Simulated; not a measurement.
# CuO2, a composed functional: a self-consistent calculation at fixed positions

Program: an electronic-structure code (development build), plane waves with its own PAW datasets. The cell is a known structure type with other elements put in, then strained and with its atoms displaced. It was generated, and needn't be a real material.

## Input

Lengths are in Å, energies in eV and positions fractional. Keys for the starting density, mixing and convergence are left out.

```yaml
crystal:
  lattice:
    - [1.20944, -2.254819, 0.00822]
    - [-1.303932, 0.681089, 4.33654]
    - [-1.299295, -2.306697, 0.046601]
  atoms:
    - { symbol: Cu, position: [0.076443, 0.041395, 0.995778] }
    - { symbol: O, position: [0.423335, 0.763454, 0.78075] }
    - { symbol: O, position: [0.444545, 0.203111, 0.269871] }
kpoints:
  mp_grid: { grid: [9, 4, 8], shift: [0.0, 0.5, 0.5] }
magnetization:
  spin_polarized: false
scf:
  occupations: { method: fermi_dirac }
  lower_state_search: "off"
hamiltonian:
  pseudopotentials: { kind: paw }
  xc: { exchange: { slater: 0.33, pbe: 0.67 }, correlation: lda }
basis:
  ecutwfc: 420
```

## Result

- Free energy: -7752.0116 eV per cell, -2584.0039 eV per atom (its zero depends on the PAW datasets)
- Energy extrapolated to zero smearing: -7751.9794 eV per cell
- Valence electrons: 31
- k-points at the start of the run: 144
- Spin: not polarised

Electrons near each atom are the smooth valence density's integral over a sphere (radii in Å: Cu 1.40, O 0.95). The spheres may overlap, only waves up to 11 Å⁻¹ are summed, and the values aren't ionic charges.

| Atom | Electrons |
|---|---|
| Cu 1 | 22.67 |
| O 2 | 5.67 |
| O 3 | 6.16 |

Long-wave Fourier components of the smooth valence density, as its integral over the cell times exp(-iG·r), in electrons:

| h k l | d, Å | Re | Im |
|---|---|---|---|
| 0 1 0 | 4.324 | 17.6 | -3.94 |
| 1 0 1 | 2.253 | 11.2 | -5.19 |
| 0 0 1 | 2.188 | 12.3 | 0.19 |
| 0 2 0 | 2.162 | 4.35 | -7.24 |
| 0 1 1 | 2.137 | 5.10 | -2.40 |
| 1 -1 0 | 2.136 | 9.99 | -3.16 |
| 1 -1 1 | 2.135 | 5.29 | -3.25 |
| 1 0 0 | 2.041 | 4.46 | -7.80 |
| 1 1 1 | 1.885 | 13.3 | -5.13 |
| 1 -2 0 | 1.810 | 15.0 | 1.39 |
| 0 1 -1 | 1.808 | 14.9 | -1.59 |
| 0 2 1 | 1.726 | 6.76 | -4.78 |
| 1 -2 1 | 1.693 | 7.82 | 0.49 |
| 1 1 0 | 1.649 | 6.39 | -6.60 |

This state isn't known to be the ground state.
